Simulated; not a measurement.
# Se2K3NaO8, PBE: a self-consistent calculation at fixed positions

Program: an electronic-structure code (development build), plane waves with its own PAW datasets. The cell is disordered. It was generated, and needn't be a real material.

## Input

Lengths are in Å, energies in eV and positions fractional. Keys for the starting density, mixing and convergence are left out.

```yaml
crystal:
  lattice:
    - [6.681891, 0.780193, 0.977276]
    - [0.23898, 5.957796, 1.294734]
    - [-0.433101, -0.533959, 6.40163]
  atoms:
    - { symbol: Se, position: [0.501099, 0.722255, 0.573932] }
    - { symbol: Se, position: [0.19875, 0.136194, 0.306598] }
    - { symbol: K, position: [0.675956, 0.274689, 0.361184] }
    - { symbol: K, position: [0.931833, 0.416006, 0.849896] }
    - { symbol: K, position: [0.47029, 0.131169, 0.892393] }
    - { symbol: Na, position: [0.975496, 0.877304, 0.092086] }
    - { symbol: O, position: [0.825287, 0.742793, 0.514505] }
    - { symbol: O, position: [0.180968, 0.506731, 0.233269] }
    - { symbol: O, position: [0.268332, 0.469027, 0.508238] }
    - { symbol: O, position: [0.292406, 0.654195, 0.944915] }
    - { symbol: O, position: [0.142597, 0.997838, 0.742082] }
    - { symbol: O, position: [0.676371, 0.730743, 0.269763] }
    - { symbol: O, position: [0.186064, 0.702592, 0.676292] }
    - { symbol: O, position: [0.560418, 0.601453, 0.016238] }
kpoints:
  mp_grid: { grid: [3, 3, 3], shift: [0.0, 0.5, 0.0] }
magnetization:
  spin_polarized: false
scf:
  occupations: { method: fermi_dirac }
  lower_state_search: "off"
hamiltonian:
  pseudopotentials: { kind: paw }
  xc: pbe
basis:
  ecutwfc: 420
```

## Result

- Free energy: -21556.4434 eV per cell, -1539.7460 eV per atom (its zero depends on the PAW datasets)
- Energy extrapolated to zero smearing: -21556.3113 eV per cell
- Valence electrons: 116
- k-points at the start of the run: 14
- Spin: not polarised

Electrons near each atom are the smooth valence density's integral over a sphere (radii in Å: Se 1.40, K 1.40, Na 1.40, O 0.95). The spheres may overlap, only waves up to 11 Å⁻¹ are summed, and the values aren't ionic charges.

| Atom | Electrons |
|---|---|
| Se 1 | 14.61 |
| Se 2 | 14.67 |
| K 3 | 7.83 |
| K 4 | 7.84 |
| K 5 | 7.82 |
| Na 6 | 8.24 |
| O 7 | 5.32 |
| O 8 | 5.27 |
| O 9 | 5.29 |
| O 10 | 5.25 |
| O 11 | 5.33 |
| O 12 | 5.31 |
| O 13 | 5.29 |
| O 14 | 5.30 |

Long-wave Fourier components of the smooth valence density, as its integral over the cell times exp(-iG·r), in electrons:

| h k l | d, Å | Re | Im |
|---|---|---|---|
| 1 0 0 | 6.679 | -4.96 | -17.6 |
| 0 0 1 | 6.379 | -8.94 | -4.94 |
| 0 1 0 | 5.959 | -5.50 | 15.9 |
| 1 1 0 | 4.890 | 0.41 | -12.4 |
| 1 0 1 | 4.721 | 10.5 | -4.34 |
| 0 1 1 | 4.635 | -9.63 | -9.32 |
| 1 0 -1 | 4.512 | 6.15 | 6.12 |
| 1 1 1 | 4.149 | 8.25 | 15.6 |
| 0 1 -1 | 4.120 | 14.3 | -0.72 |
| 1 -1 0 | 4.105 | 14.0 | 3.73 |
| 1 1 -1 | 3.659 | 1.68 | 0.26 |
| 1 -1 -1 | 3.539 | -3.63 | 9.42 |
| 1 -1 1 | 3.372 | -8.79 | -29.5 |
| 2 0 0 | 3.339 | -3.06 | -14.3 |

This state isn't known to be the ground state.
